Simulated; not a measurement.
# Mo, PBE: a self-consistent calculation at fixed positions

Program: an electronic-structure code (development build), plane waves with its own PAW datasets. The system is an isolated atom, molecule or cluster in a periodic box.

## Input

Lengths are in Å, energies in eV and positions fractional. Keys for the starting density, mixing and convergence are left out.

```yaml
crystal:
  lattice:
    - [7.286593, 0.0, 0.0]
    - [0.0, 7.516556, 0.0]
    - [0.0, 0.0, 7.789252]
  atoms:
    - { symbol: Mo, position: [0.5, 0.5, 0.5], spin: 6.0 }
kpoints:
  mp_grid: { grid: [1, 1, 1], shift: [0.0, 0.0, 0.0] }
magnetization:
  spin_polarized: true
scf:
  occupations: { method: gaussian, width: 0.07 }
hamiltonian:
  pseudopotentials: { kind: paw }
  xc: pbe
basis:
  ecutwfc: 420
```

## Result

- Free energy: -4949.8178 eV per cell, -4949.8178 eV per atom (its zero depends on the PAW datasets)
- Energy extrapolated to zero smearing: -4949.8178 eV per cell
- Valence electrons: 14
- k-points at the start of the run: 1
- Spin: collinear
- Total spin moment of the cell: about 6.0 μB

Electrons near each atom are the smooth valence density's integral over a sphere (radii in Å: Mo 1.40). The spheres may overlap, only waves up to 11 Å⁻¹ are summed, and the values aren't ionic charges. The spin moments are the program's own, from other spheres that don't overlap.

| Atom | Electrons | Spin moment, μB |
|---|---|---|
| Mo 1 | 12.22 | 5.92 |

Long-wave Fourier components of the smooth valence density, as its integral over the cell times exp(-iG·r), in electrons:

| h k l | d, Å | Re | Im |
|---|---|---|---|
| 0 0 1 | 7.789 | -12.6 | 0.00 |
| 0 1 0 | 7.517 | -12.5 | 0.00 |
| 1 0 0 | 7.287 | -12.4 | 0.00 |
| 0 1 1 | 5.409 | 11.4 | 0.00 |
| 0 1 -1 | 5.409 | 11.4 | 0.00 |
| 1 0 1 | 5.321 | 11.3 | 0.00 |
| 1 0 -1 | 5.321 | 11.3 | 0.00 |
| 1 1 0 | 5.232 | 11.2 | 0.00 |
| 1 -1 0 | 5.232 | 11.2 | 0.00 |
| 1 1 1 | 4.343 | -10.3 | 0.00 |
| 1 1 -1 | 4.343 | -10.3 | 0.00 |
| 1 -1 1 | 4.343 | -10.3 | 0.00 |
| 1 -1 -1 | 4.343 | -10.3 | 0.00 |
| 0 0 2 | 3.895 | 9.65 | 0.00 |

This state isn't known to be the ground state.
